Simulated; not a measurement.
# Ga2Se4In, a composed functional: a self-consistent calculation at fixed positions

Program: an electronic-structure code (development build), plane waves with its own PAW datasets. The cell is a known structure type with other elements put in, at an estimated volume. It was generated, and needn't be a real material.

## Input

Lengths are in Å, energies in eV and positions fractional. Keys for the starting density, mixing and convergence are left out.

```yaml
crystal:
  lattice:
    - [0.0, 5.631255, 0.0]
    - [5.631255, 0.0, 0.0]
    - [2.815627, 2.815627, -5.311017]
  atoms:
    - { symbol: Ga, position: [0.75, 0.25, 0.5] }
    - { symbol: Se, position: [0.375, 0.375, 0.75] }
    - { symbol: Se, position: [0.625, 0.125, 0.25] }
    - { symbol: Se, position: [0.875, 0.875, 0.75] }
    - { symbol: Se, position: [0.125, 0.625, 0.25] }
    - { symbol: Ga, position: [0.5, 0.5, 0.0] }
    - { symbol: In, position: [0.0, 0.0, 0.0] }
kpoints:
  mp_grid: { grid: [4, 4, 4], shift: [0.0, 0.0, 0.5] }
magnetization:
  spin_polarized: false
scf:
  occupations: { method: gaussian, width: 0.0193 }
  lower_state_search: "off"
hamiltonian:
  pseudopotentials: { kind: paw }
  xc: { exchange: { rpbe: 0.29, b88: 0.71 }, correlation: lyp }
basis:
  ecutwfc: 420
```

## Result

- Free energy: -35109.5633 eV per cell, -5015.6519 eV per atom (its zero depends on the PAW datasets)
- Energy extrapolated to zero smearing: -35109.5630 eV per cell
- Valence electrons: 103
- k-points at the start of the run: 12
- Spin: not polarised

Electrons near each atom are the smooth valence density's integral over a sphere (radii in Å: Ga 1.40, Se 1.40, In 1.40). The spheres may overlap, only waves up to 11 Å⁻¹ are summed, and the values aren't ionic charges.

| Atom | Electrons |
|---|---|
| Ga 1 | 12.22 |
| Se 2 | 15.23 |
| Se 3 | 15.23 |
| Se 4 | 15.23 |
| Se 5 | 15.23 |
| Ga 6 | 12.26 |
| In 7 | 11.92 |

Long-wave Fourier components of the smooth valence density, as its integral over the cell times exp(-iG·r), in electrons:

| h k l | d, Å | Re | Im |
|---|---|---|---|
| 0 0 1 | 5.311 | 10.5 | 0.00 |
| 0 1 0 | 4.975 | -0.79 | -11.0 |
| 0 1 1 | 4.975 | -0.79 | 11.0 |
| 1 0 0 | 4.975 | -0.79 | 11.0 |
| 1 0 1 | 4.975 | -0.79 | -11.0 |
| 1 1 1 | 3.982 | 9.13 | 0.00 |
| 1 -1 0 | 3.982 | 9.13 | 0.00 |
| 1 1 0 | 3.186 | 26.7 | 45.4 |
| 1 1 2 | 3.186 | 26.7 | -45.4 |
| 1 -1 1 | 3.186 | 26.7 | 45.4 |
| 1 -1 -1 | 3.186 | 26.7 | -45.4 |
| 0 1 2 | 2.997 | -1.54 | -8.89 |
| 0 1 -1 | 2.997 | -1.54 | 8.89 |
| 1 0 2 | 2.997 | -1.54 | 8.89 |

This state isn't known to be the ground state.
